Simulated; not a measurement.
# YSe, r2SCAN: a self-consistent calculation at fixed positions

Program: an electronic-structure code (development build), plane waves with its own PAW datasets. The cell is a known structure type with other elements put in, at an estimated volume. It was generated, and needn't be a real material.

## Input

Lengths are in Å, energies in eV and positions fractional. Keys for the starting density, mixing and convergence are left out.

```yaml
crystal:
  lattice:
    - [0.0, 2.84791, 2.84791]
    - [2.84791, 0.0, 2.84791]
    - [2.84791, 2.84791, 0.0]
  atoms:
    - { symbol: "Y", position: [0.0, 0.0, 0.0] }
    - { symbol: Se, position: [0.5, 0.5, 0.5] }
kpoints:
  mp_grid: { grid: [6, 6, 6], shift: [0.0, 0.0, 0.0] }
magnetization:
  spin_polarized: false
scf:
  occupations: { method: fermi_dirac, width: 0.0257 }
  lower_state_search: "off"
hamiltonian:
  pseudopotentials: { kind: paw }
  xc: r2scan
basis:
  ecutwfc: 500
```

## Result

- Free energy: -9341.8984 eV per cell, -4670.9492 eV per atom (its zero depends on the PAW datasets)
- Energy extrapolated to zero smearing: -9341.8978 eV per cell
- Valence electrons: 27
- k-points at the start of the run: 16
- Spin: not polarised

Electrons near each atom are the smooth valence density's integral over a sphere (radii in Å: Y 1.40, Se 1.40). The spheres may overlap, only waves up to 11 Å⁻¹ are summed, and the values aren't ionic charges.

| Atom | Electrons |
|---|---|
| Y 1 | 8.86 |
| Se 2 | 15.32 |

Long-wave Fourier components of the smooth valence density, as its integral over the cell times exp(-iG·r), in electrons:

| h k l | d, Å | Re | Im |
|---|---|---|---|
| 0 0 1 | 3.288 | -5.80 | 0.00 |
| 0 1 0 | 3.288 | -5.80 | 0.00 |
| 1 0 0 | 3.288 | -5.80 | 0.00 |
| 1 1 1 | 3.288 | -5.80 | 0.00 |
| 0 1 1 | 2.848 | 15.5 | 0.00 |
| 1 0 1 | 2.848 | 15.5 | 0.00 |
| 1 1 0 | 2.848 | 15.5 | 0.00 |
| 0 1 -1 | 2.014 | 10.7 | 0.00 |
| 1 0 -1 | 2.014 | 10.7 | 0.00 |
| 1 1 2 | 2.014 | 10.7 | 0.00 |
| 1 2 1 | 2.014 | 10.7 | 0.00 |
| 1 -1 0 | 2.014 | 10.7 | 0.00 |
| 2 1 1 | 2.014 | 10.7 | 0.00 |
| 0 1 2 | 1.717 | -4.57 | 0.00 |

This state isn't known to be the ground state.
